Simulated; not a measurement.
# P4Cu4Th2, PBE: a self-consistent calculation at fixed positions

Program: an electronic-structure code (development build), plane waves with its own PAW datasets. The cell is strained, with displaced atoms. It was generated, and needn't be a real material.

## Input

Lengths are in Å, energies in eV and positions fractional. Keys for the starting density, mixing and convergence are left out.

```yaml
crystal:
  lattice:
    - [6.131897, 3.534775, -0.012421]
    - [-2.047753, 3.541335, -0.001397]
    - [-0.008852, -0.007701, 6.651016]
  atoms:
    - { symbol: P, position: [0.137216, 0.501668, 0.257889] }
    - { symbol: P, position: [0.685316, 0.014595, 0.260904] }
    - { symbol: P, position: [0.345235, 0.99674, 0.722763] }
    - { symbol: P, position: [0.851204, 0.469614, 0.759463] }
    - { symbol: Cu, position: [0.160528, 0.508093, 0.651135] }
    - { symbol: Cu, position: [0.667972, 0.965074, 0.652211] }
    - { symbol: Cu, position: [0.363583, 0.988907, 0.347251] }
    - { symbol: Cu, position: [0.841138, 0.523894, 0.37565] }
    - { symbol: Th, position: [0.010205, 0.01985, 0.0129] }
    - { symbol: Th, position: [0.491701, 0.481238, 0.021577] }
kpoints:
  mp_grid: { grid: [3, 5, 3], shift: [0.5, 0.5, 0.5] }
magnetization:
  spin_polarized: false
scf:
  occupations: { method: fermi_dirac }
  lower_state_search: "off"
hamiltonian:
  pseudopotentials: { kind: paw }
  xc: pbe
basis:
  ecutwfc: 420
```

## Result

- Free energy: -55997.6183 eV per cell, -5599.7618 eV per atom (its zero depends on the PAW datasets)
- Energy extrapolated to zero smearing: -55997.6083 eV per cell
- Valence electrons: 120
- k-points at the start of the run: 23
- Spin: not polarised

Electrons near each atom are the smooth valence density's integral over a sphere (radii in Å: P 1.39, Cu 1.40, Th 1.40). The spheres may overlap, only waves up to 11 Å⁻¹ are summed, and the values aren't ionic charges.

| Atom | Electrons |
|---|---|
| P 1 | 4.80 |
| P 2 | 4.75 |
| P 3 | 4.66 |
| P 4 | 4.72 |
| Cu 5 | 18.57 |
| Cu 6 | 18.51 |
| Cu 7 | 18.52 |
| Cu 8 | 18.65 |
| Th 9 | 8.61 |
| Th 10 | 8.50 |

Long-wave Fourier components of the smooth valence density, as its integral over the cell times exp(-iG·r), in electrons:

| h k l | d, Å | Re | Im |
|---|---|---|---|
| 1 0 0 | 7.078 | -0.07 | 1.42 |
| 0 0 1 | 6.651 | -26.1 | -0.11 |
| 1 0 -1 | 4.855 | 0.30 | -6.00 |
| 1 0 1 | 4.838 | -0.44 | -0.42 |
| 0 1 0 | 4.091 | -0.14 | 5.64 |
| 1 -1 0 | 3.544 | -26.7 | 2.75 |
| 1 1 0 | 3.540 | -32.3 | 0.85 |
| 2 0 0 | 3.539 | -16.8 | 2.48 |
| 0 1 -1 | 3.486 | 2.56 | -4.11 |
| 0 1 1 | 3.483 | 0.95 | -7.71 |
| 0 0 2 | 3.325 | -14.8 | -1.25 |
| 1 -1 -1 | 3.129 | 59.5 | -0.74 |
| 2 0 -1 | 3.129 | -13.8 | 2.93 |
| 1 1 -1 | 3.128 | 60.4 | 1.44 |

This state isn't known to be the ground state.
